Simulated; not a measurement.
# Nb2P2O2, a composed functional: a self-consistent calculation at fixed positions

Program: an electronic-structure code (development build), plane waves with its own PAW datasets. The cell is a known structure type with other elements put in, at an estimated volume. It was generated, and needn't be a real material.

## Input

Lengths are in Å, energies in eV and positions fractional. Keys for the starting density, mixing and convergence are left out.

```yaml
crystal:
  lattice:
    - [0.0, 0.0, 4.341204]
    - [3.158743, 0.0, 0.0]
    - [1.579371, 5.457514, -2.170602]
  atoms:
    - { symbol: Nb, position: [0.6232, 0.8768, 0.2464], spin: 1.0 }
    - { symbol: Nb, position: [0.3768, 0.1232, 0.7536], spin: 1.0 }
    - { symbol: P, position: [0.235, 0.5, 0.0], spin: 0.0 }
    - { symbol: P, position: [0.765, 0.5, 0.0], spin: 0.0 }
    - { symbol: O, position: [0.212, 0.788, 0.424], spin: 0.0 }
    - { symbol: O, position: [0.788, 0.212, 0.576], spin: 0.0 }
kpoints:
  mp_grid: { grid: [3, 4, 2], shift: [0, 0, 0] }
magnetization:
  spin_polarized: true
scf:
  occupations: { method: fermi_dirac }
hamiltonian:
  pseudopotentials: { kind: paw }
  xc: { exchange: pbe, correlation: pbe, exx: { coeff: 0.346 } }
basis:
  ecutwfc: 420
```

## Result

The hybrid ran on the mesh above. Its free energy and density were then corrected to a 5×6×4 mesh, by adding the change that a PBE run showed between the two meshes.

- Free energy: -11758.3812 eV per cell, -1959.7302 eV per atom (its zero depends on the PAW datasets)
- Valence electrons: 48
- k-points at the start of the run: 14
- Spin: collinear
- Total spin moment of the cell: about 0.2 μB

Electrons near each atom are the smooth valence density's integral over a sphere (radii in Å: Nb 1.40, P 1.39, O 0.95). The spheres may overlap, only waves up to 11 Å⁻¹ are summed, and the values aren't ionic charges. The spin moments are the program's own, from other spheres that don't overlap.

| Atom | Electrons | Spin moment, μB |
|---|---|---|
| Nb 1 | 11.63 | 0.04 |
| Nb 2 | 11.63 | 0.04 |
| P 3 | 5.74 | 0.00 |
| P 4 | 5.74 | 0.00 |
| O 5 | 5.61 | 0.01 |
| O 6 | 5.61 | 0.01 |

Long-wave Fourier components of the smooth valence density, as its integral over the cell times exp(-iG·r), in electrons:

| h k l | d, Å | Re | Im |
|---|---|---|---|
| 0 0 1 | 5.457 | -1.96 | 0.00 |
| 1 0 0 | 4.034 | -9.68 | 0.00 |
| 1 0 -1 | 4.034 | -9.69 | 0.00 |
| 0 1 0 | 3.034 | 8.17 | 0.00 |
| 0 1 1 | 3.034 | 8.17 | 0.00 |
| 1 0 1 | 2.788 | 2.69 | 0.00 |
| 1 0 -2 | 2.788 | 2.69 | 0.00 |
| 0 0 2 | 2.729 | -4.10 | 0.00 |
| 1 1 0 | 2.554 | -3.26 | 0.00 |
| 1 -1 -1 | 2.554 | -3.26 | 0.00 |
| 0 1 2 | 2.385 | -13.2 | 0.00 |
| 0 1 -1 | 2.385 | -13.2 | 0.00 |
| 1 1 1 | 2.313 | -6.81 | 0.00 |
| 1 1 -1 | 2.313 | -6.81 | 0.00 |

This state isn't known to be the ground state.
